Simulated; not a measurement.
# Si4Ir4Ca3, r2SCAN: a self-consistent calculation at fixed positions

Program: an electronic-structure code (development build), plane waves with its own PAW datasets. The cell is strained, with displaced atoms. It was generated, and needn't be a real material.

## Input

Lengths are in Å, energies in eV and positions fractional. Keys for the starting density, mixing and convergence are left out.

```yaml
crystal:
  lattice:
    - [-3.660745, 3.74126, 3.703678]
    - [3.622341, -3.737161, 3.661175]
    - [3.619681, 3.696097, -3.699579]
  atoms:
    - { symbol: Si, position: [0.627229, 0.624457, 0.624375] }
    - { symbol: Si, position: [0.360981, 0.989515, 0.007953] }
    - { symbol: Si, position: [0.004957, 0.001597, 0.366219] }
    - { symbol: Si, position: [0.005253, 0.378556, 0.011503] }
    - { symbol: Ir, position: [0.274276, 0.272039, 0.281441] }
    - { symbol: Ir, position: [0.723829, 0.995789, 0.998599] }
    - { symbol: Ir, position: [0.002529, 0.004312, 0.732289] }
    - { symbol: Ir, position: [0.003693, 0.727403, 0.999652] }
    - { symbol: Ca, position: [0.005894, 0.49632, 0.499082] }
    - { symbol: Ca, position: [0.497796, 0.005305, 0.497982] }
    - { symbol: Ca, position: [0.490347, 0.496859, 0.003414] }
kpoints:
  mp_grid: { grid: [4, 4, 4], shift: [0.0, 0.0, 0.0] }
magnetization:
  spin_polarized: false
scf:
  occupations: { method: tetrahedron }
  lower_state_search: "off"
hamiltonian:
  pseudopotentials: { kind: paw }
  xc: r2scan
basis:
  ecutwfc: 500
```

## Result

- Free energy: -55826.4265 eV per cell, -5075.1297 eV per atom (its zero depends on the PAW datasets)
- Valence electrons: 114
- k-points at the start of the run: 36
- Spin: not polarised

Electrons near each atom are the smooth valence density's integral over a sphere (radii in Å: Si 1.40, Ir 1.40, Ca 1.40). The spheres may overlap, only waves up to 11 Å⁻¹ are summed, and the values aren't ionic charges.

| Atom | Electrons |
|---|---|
| Si 1 | 4.02 |
| Si 2 | 4.03 |
| Si 3 | 4.02 |
| Si 4 | 3.97 |
| Ir 5 | 16.49 |
| Ir 6 | 16.33 |
| Ir 7 | 16.33 |
| Ir 8 | 16.46 |
| Ca 9 | 8.55 |
| Ca 10 | 8.52 |
| Ca 11 | 8.51 |

Long-wave Fourier components of the smooth valence density, as its integral over the cell times exp(-iG·r), in electrons:

| h k l | d, Å | Re | Im |
|---|---|---|---|
| 1 0 0 | 5.236 | 17.7 | -1.78 |
| 0 1 -1 | 5.230 | 18.2 | 1.61 |
| 1 -1 0 | 5.218 | 17.7 | 0.33 |
| 1 0 -1 | 5.191 | 18.4 | -0.11 |
| 0 0 1 | 5.160 | 17.6 | -0.38 |
| 0 1 0 | 5.136 | 17.8 | -0.45 |
| 1 -1 1 | 3.719 | 6.92 | 0.50 |
| 1 1 -1 | 3.682 | 8.38 | 0.11 |
| 1 -1 -1 | 3.621 | 7.65 | 0.09 |
| 2 -1 0 | 3.035 | -9.47 | -20.0 |
| 1 -2 1 | 3.022 | -8.62 | 20.7 |
| 2 0 -1 | 3.020 | -8.44 | -19.8 |
| 0 1 -2 | 3.010 | -9.93 | 19.0 |
| 1 1 -2 | 3.007 | -8.72 | 21.8 |

This state isn't known to be the ground state.
